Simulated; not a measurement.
# K2H2Te4, HSE06: a self-consistent calculation at fixed positions

Program: an electronic-structure code (development build), plane waves with its own PAW datasets. The cell is a known structure type with other elements put in, at an estimated volume. It was generated, and needn't be a real material.

## Input

Lengths are in Å, energies in eV and positions fractional. Keys for the starting density, mixing and convergence are left out.

```yaml
crystal:
  lattice:
    - [-3.348974, 3.348974, 4.022312]
    - [3.348974, -3.348974, 4.022312]
    - [3.348974, 3.348974, -4.022312]
  atoms:
    - { symbol: K, position: [0.25, 0.25, 0.0] }
    - { symbol: K, position: [0.75, 0.75, 0.0] }
    - { symbol: H, position: [0.5, 0.0, 0.5] }
    - { symbol: H, position: [0.0, 0.5, 0.5] }
    - { symbol: Te, position: [0.6408, 0.1408, 0.7816] }
    - { symbol: Te, position: [0.1408, 0.3592, 0.5] }
    - { symbol: Te, position: [0.3592, 0.8592, 0.2184] }
    - { symbol: Te, position: [0.8592, 0.6408, 0.5] }
kpoints:
  mp_grid: { grid: [2, 2, 3], shift: [0, 0, 0] }
magnetization:
  spin_polarized: false
scf:
  occupations: { method: fermi_dirac, width: 0.0109 }
hamiltonian:
  pseudopotentials: { kind: paw }
  xc: hse06
basis:
  ecutwfc: 420
```

## Result

The hybrid ran on the mesh above. Its free energy and density were then corrected to a 4×4×4 mesh, by adding the change that a PBE run showed between the two meshes.

- Free energy: -31035.3777 eV per cell, -3879.4222 eV per atom (its zero depends on the PAW datasets)
- Valence electrons: 84
- k-points at the start of the run: 6
- Spin: not polarised

Electrons near each atom are the smooth valence density's integral over a sphere (radii in Å: K 1.40, H 0.66, Te 1.40). The spheres may overlap, only waves up to 11 Å⁻¹ are summed, and the values aren't ionic charges.

| Atom | Electrons |
|---|---|
| K 1 | 7.95 |
| K 2 | 7.95 |
| H 3 | 1.27 |
| H 4 | 1.27 |
| Te 5 | 14.62 |
| Te 6 | 14.62 |
| Te 7 | 14.62 |
| Te 8 | 14.62 |

Long-wave Fourier components of the smooth valence density, as its integral over the cell times exp(-iG·r), in electrons:

| h k l | d, Å | Re | Im |
|---|---|---|---|
| 0 0 1 | 4.736 | -8.02 | 0.00 |
| 1 -1 0 | 4.736 | -8.04 | 0.00 |
| 1 1 -1 | 4.022 | 35.0 | 0.00 |
| 1 -1 1 | 3.349 | 4.34 | 0.00 |
| 1 -1 -1 | 3.349 | 4.34 | 0.00 |
| 0 2 -1 | 3.066 | -26.8 | 0.00 |
| 1 1 0 | 3.066 | -26.8 | 0.00 |
| 1 1 -2 | 3.066 | -26.8 | 0.00 |
| 2 0 -1 | 3.066 | -26.8 | 0.00 |
| 0 1 1 | 2.807 | 27.1 | 0.00 |
| 0 1 -2 | 2.807 | -27.1 | 0.00 |
| 1 0 1 | 2.807 | -27.1 | 0.00 |
| 1 0 -2 | 2.807 | 27.1 | 0.00 |
| 1 -2 0 | 2.807 | -27.2 | 0.00 |

This state isn't known to be the ground state.
